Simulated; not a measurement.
# Ho4F4S4, a composed functional: a self-consistent calculation at fixed positions

Program: an electronic-structure code (development build), plane waves with its own PAW datasets. The cell is a known structure type with other elements put in, at an estimated volume. It was generated, and needn't be a real material.

## Input

Lengths are in Å, energies in eV and positions fractional. Keys for the starting density, mixing and convergence are left out.

```yaml
crystal:
  lattice:
    - [4.077097, 0.0, 0.0]
    - [-2.038549, 3.530875, 0.0]
    - [0.0, 0.0, 16.755044]
  atoms:
    - { symbol: Ho, position: [0.0, 0.0, 0.0] }
    - { symbol: Ho, position: [0.0, 0.0, 0.5] }
    - { symbol: F, position: [0.0, 0.0, 0.25] }
    - { symbol: F, position: [0.0, 0.0, 0.75] }
    - { symbol: Ho, position: [0.3333, 0.6667, 0.25] }
    - { symbol: Ho, position: [0.6666, 0.3333, 0.75] }
    - { symbol: F, position: [0.3333, 0.6667, 0.75] }
    - { symbol: F, position: [0.6666, 0.3333, 0.25] }
    - { symbol: S, position: [0.3333, 0.6667, 0.0852] }
    - { symbol: S, position: [0.6666, 0.3333, 0.5852] }
    - { symbol: S, position: [0.3333, 0.6667, 0.4148] }
    - { symbol: S, position: [0.6667, 0.3334, 0.9148] }
kpoints:
  mp_grid: { grid: [5, 5, 1], shift: [0.0, 0.0, 0.0] }
magnetization:
  spin_polarized: false
scf:
  occupations: { method: cold, width: 0.2683 }
  lower_state_search: "off"
hamiltonian:
  pseudopotentials: { kind: paw }
  xc: { exchange: { rpbe: 0.8, b88: 0.2 }, correlation: pbe }
basis:
  ecutwfc: 420
```

## Result

- Free energy: -52211.9064 eV per cell, -4350.9922 eV per atom (its zero depends on the PAW datasets)
- Energy extrapolated to zero smearing: -52211.6675 eV per cell
- Valence electrons: 136
- k-points at the start of the run: 13
- Spin: not polarised

Electrons near each atom are the smooth valence density's integral over a sphere (radii in Å: Ho 1.40, F 0.96, S 1.32). The spheres may overlap, only waves up to 11 Å⁻¹ are summed, and the values aren't ionic charges.

| Atom | Electrons |
|---|---|
| Ho 1 | 18.88 |
| Ho 2 | 18.88 |
| F 3 | 6.74 |
| F 4 | 6.74 |
| Ho 5 | 18.80 |
| Ho 6 | 18.80 |
| F 7 | 6.74 |
| F 8 | 6.74 |
| S 9 | 5.37 |
| S 10 | 5.37 |
| S 11 | 5.37 |
| S 12 | 5.37 |

Long-wave Fourier components of the smooth valence density, as the integral over the cell of the density times exp(-iG·r), in electrons:

| h k l | d, Å | Re | Im |
|---|---|---|---|
| 0 0 2 | 8.377 | -16.8 | 0.00 |
| 0 0 4 | 4.189 | 81.0 | 0.00 |
| 0 1 0 | 3.531 | 14.0 | 0.00 |
| 1 -1 0 | 3.531 | 14.0 | -0.01 |
| 1 0 0 | 3.531 | 14.0 | -0.01 |
| 0 1 1 | 3.455 | 21.1 | 0.00 |
| 0 1 -1 | 3.455 | -21.1 | 0.00 |
| 1 -1 1 | 3.455 | 21.1 | 0.01 |
| 1 -1 -1 | 3.455 | -21.1 | -0.01 |
| 1 0 1 | 3.455 | -21.1 | 0.00 |
| 1 0 -1 | 3.455 | 21.1 | 0.01 |
| 0 1 2 | 3.254 | 34.0 | 0.00 |
| 0 1 -2 | 3.254 | 34.0 | 0.00 |
| 1 -1 2 | 3.254 | 34.0 | 0.01 |

This state isn't known to be the ground state. Spin polarisation was switched off, and a magnetic state may lie much lower.
